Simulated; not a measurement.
# Cr2O2Br2, a composed functional: a self-consistent calculation at fixed positions

Program: an electronic-structure code (development build), plane waves with its own PAW datasets. The cell is strained, with displaced atoms. It was generated, and needn't be a real material.

## Input

Lengths are in Å, energies in eV and positions fractional. Keys for the starting density, mixing and convergence are left out.

```yaml
crystal:
  lattice:
    - [3.823533, 0.010521, 0.030446]
    - [0.008802, 3.237861, -0.010075]
    - [0.065889, -0.026061, 8.19294]
  atoms:
    - { symbol: Cr, position: [0.257862, 0.240921, 0.114431], spin: 3.0 }
    - { symbol: Cr, position: [0.711084, 0.633403, 0.889048], spin: -3.0 }
    - { symbol: O, position: [0.253163, 0.740968, 0.966262], spin: 0.0 }
    - { symbol: O, position: [0.771372, 0.235414, 0.054303], spin: 0.0 }
    - { symbol: Br, position: [0.18911, 0.693464, 0.328356], spin: 0.0 }
    - { symbol: Br, position: [0.757612, 0.234723, 0.668059], spin: 0.0 }
kpoints:
  mp_grid: { grid: [3, 3, 1], shift: [0, 0, 0] }
magnetization:
  spin_polarized: true
scf:
  occupations: { method: gaussian, width: 0.0431 }
hamiltonian:
  pseudopotentials: { kind: paw }
  xc:
    exchange: hjs_pbesol
    correlation: pbesol
    exx: { coeff: 0.259, omega: 0.266 }
basis:
  ecutwfc: 420
```

## Result

The hybrid ran on the mesh above. Its free energy and density were then corrected to a 5×6×3 mesh, by adding the change that a PBEsol run showed between the two meshes.

- Free energy: -13346.5529 eV per cell, -2224.4255 eV per atom (its zero depends on the PAW datasets)
- Valence electrons: 54
- k-points at the start of the run: 5
- Spin: collinear
- Total spin moment of the cell: about 0.0 μB

Electrons near each atom are the smooth valence density's integral over a sphere (radii in Å: Cr 1.40, O 0.95, Br 1.40). The spheres may overlap, only waves up to 11 Å⁻¹ are summed, and the values aren't ionic charges. The spin moments are the program's own, from other spheres that don't overlap.

| Atom | Electrons | Spin moment, μB |
|---|---|---|
| Cr 1 | 13.88 | 2.40 |
| Cr 2 | 13.85 | -2.35 |
| O 3 | 5.78 | -0.01 |
| O 4 | 5.78 | 0.00 |
| Br 5 | 6.25 | -0.02 |
| Br 6 | 6.25 | 0.01 |

Long-wave Fourier components of the smooth valence density, as its integral over the cell times exp(-iG·r), in electrons:

| h k l | d, Å | Re | Im |
|---|---|---|---|
| 0 0 1 | 8.192 | 24.9 | -1.03 |
| 0 0 2 | 4.096 | 7.33 | -1.32 |
| 1 0 0 | 3.823 | -0.83 | -0.06 |
| 1 0 1 | 3.486 | -18.8 | -2.99 |
| 1 0 -1 | 3.443 | 13.8 | 2.05 |
| 0 1 0 | 3.238 | -6.66 | -2.66 |
| 0 1 -1 | 3.018 | 4.13 | 1.97 |
| 0 1 1 | 3.005 | -11.9 | -4.78 |
| 1 0 2 | 2.817 | -9.51 | -1.74 |
| 1 0 -2 | 2.773 | 8.15 | 1.16 |
| 0 0 3 | 2.731 | 1.16 | -0.64 |
| 0 1 -2 | 2.548 | 21.0 | 7.47 |
| 0 1 2 | 2.532 | -22.0 | -6.36 |
| 1 1 0 | 2.478 | -1.61 | -5.52 |

This state isn't known to be the ground state.
